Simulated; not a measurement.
# MgCoF5, r2SCAN +U with spin-orbit coupling: a self-consistent calculation at fixed positions

Program: an electronic-structure code (development build), plane waves with its own PAW datasets. The cell is a known structure type with other elements put in, then strained and with its atoms displaced. It was generated, and needn't be a real material.

## Input

Lengths are in Å, energies in eV and positions fractional. Keys for the starting density, mixing and convergence are left out.

```yaml
crystal:
  lattice:
    - [-0.154269, 0.072679, 3.618087]
    - [3.329645, -2.858164, 1.58801]
    - [3.468154, 2.839457, -1.904473]
  atoms:
    - { symbol: Mg, position: [0.99881, 0.995892, 0.994732] }
    - { symbol: Co, position: [0.980569, 0.509501, 0.500572], spin: 3, spin_axis: [0.71214, 0.58304, -0.39106] }
    - { symbol: F, position: [0.991657, 0.730523, 0.736409] }
    - { symbol: F, position: [0.004145, 0.266858, 0.25075] }
    - { symbol: F, position: [0.52275, 0.495225, 0.493992] }
    - { symbol: F, position: [0.736121, 0.79299, 0.232274] }
    - { symbol: F, position: [0.268394, 0.212136, 0.785553] }
kpoints:
  mp_grid: { grid: [6, 4, 4], shift: [0.5, 0.0, 0.0] }
magnetization:
  noncollinear: true
  spin_orbit: true
scf:
  occupations: { method: gaussian, width: 0.1089 }
hamiltonian:
  pseudopotentials: { kind: paw_fr }
  xc: r2scan
  hubbard:
    projectors: all-electron-ortho-atomic
    sites: [{ species: Co, l: d, u_eff: 2.46 }]
basis:
  ecutwfc: 500
```

## Result

- Free energy: -11105.7791 eV per cell, -1586.5399 eV per atom (its zero depends on the PAW datasets)
- Energy extrapolated to zero smearing: -11105.7791 eV per cell
- Valence electrons: 62
- k-points at the start of the run: 96
- Spin: spinor wavefunctions
- Total spin moment of the cell: about (0.0, 0.0, 0.0) μB

Electrons near each atom are the smooth valence density's integral over a sphere (radii in Å: Mg 1.40, Co 1.39, F 0.96). The spheres may overlap, only waves up to 11 Å⁻¹ are summed, and the values aren't ionic charges. The spin moments are the program's own, under a smooth weight round each atom that overlaps its neighbours', so an atom can show some of a neighbour's spin and they needn't add up to the total.

| Atom | Electrons | Spin moment (x, y, z), μB |
|---|---|---|
| Mg 1 | 10.00 | 0.00, 0.00, 0.00 |
| Co 2 | 21.66 | -0.01, 0.00, -0.01 |
| F 3 | 7.05 | -0.01, 0.00, 0.00 |
| F 4 | 6.92 | 0.00, 0.00, -0.01 |
| F 5 | 6.89 | 0.00, 0.00, -0.01 |
| F 6 | 6.96 | 0.00, 0.00, 0.00 |
| F 7 | 6.89 | 0.00, 0.00, 0.00 |

Eigenvalues of the Hubbard occupation matrices (spin and orbital together):

- Co 2 3d: 0.24 0.24 0.30 0.30 0.99 0.99 0.99 0.99 0.99 0.99

Long-wave Fourier components of the smooth valence density, as its integral over the cell times exp(-iG·r), in electrons:

| h k l | d, Å | Re | Im |
|---|---|---|---|
| 0 1 0 | 4.398 | -10.7 | 0.74 |
| 0 0 1 | 4.386 | -10.9 | -0.08 |
| 0 1 1 | 3.389 | 26.1 | -1.39 |
| 1 0 -1 | 3.307 | -11.4 | -3.32 |
| 1 0 0 | 3.115 | 24.2 | 2.55 |
| 1 1 0 | 3.071 | -12.5 | -0.91 |
| 1 1 -1 | 3.001 | 21.4 | 1.36 |
| 0 1 -1 | 2.883 | 25.4 | -1.52 |
| 1 -1 -1 | 2.389 | 1.19 | 2.93 |
| 1 0 -2 | 2.332 | 0.89 | 2.47 |
| 1 -1 0 | 2.217 | 8.14 | -2.78 |
| 1 1 1 | 2.209 | 3.16 | 0.84 |
| 0 2 0 | 2.199 | 4.30 | -0.55 |
| 0 0 2 | 2.193 | 3.62 | 0.88 |

This state isn't known to be the ground state.
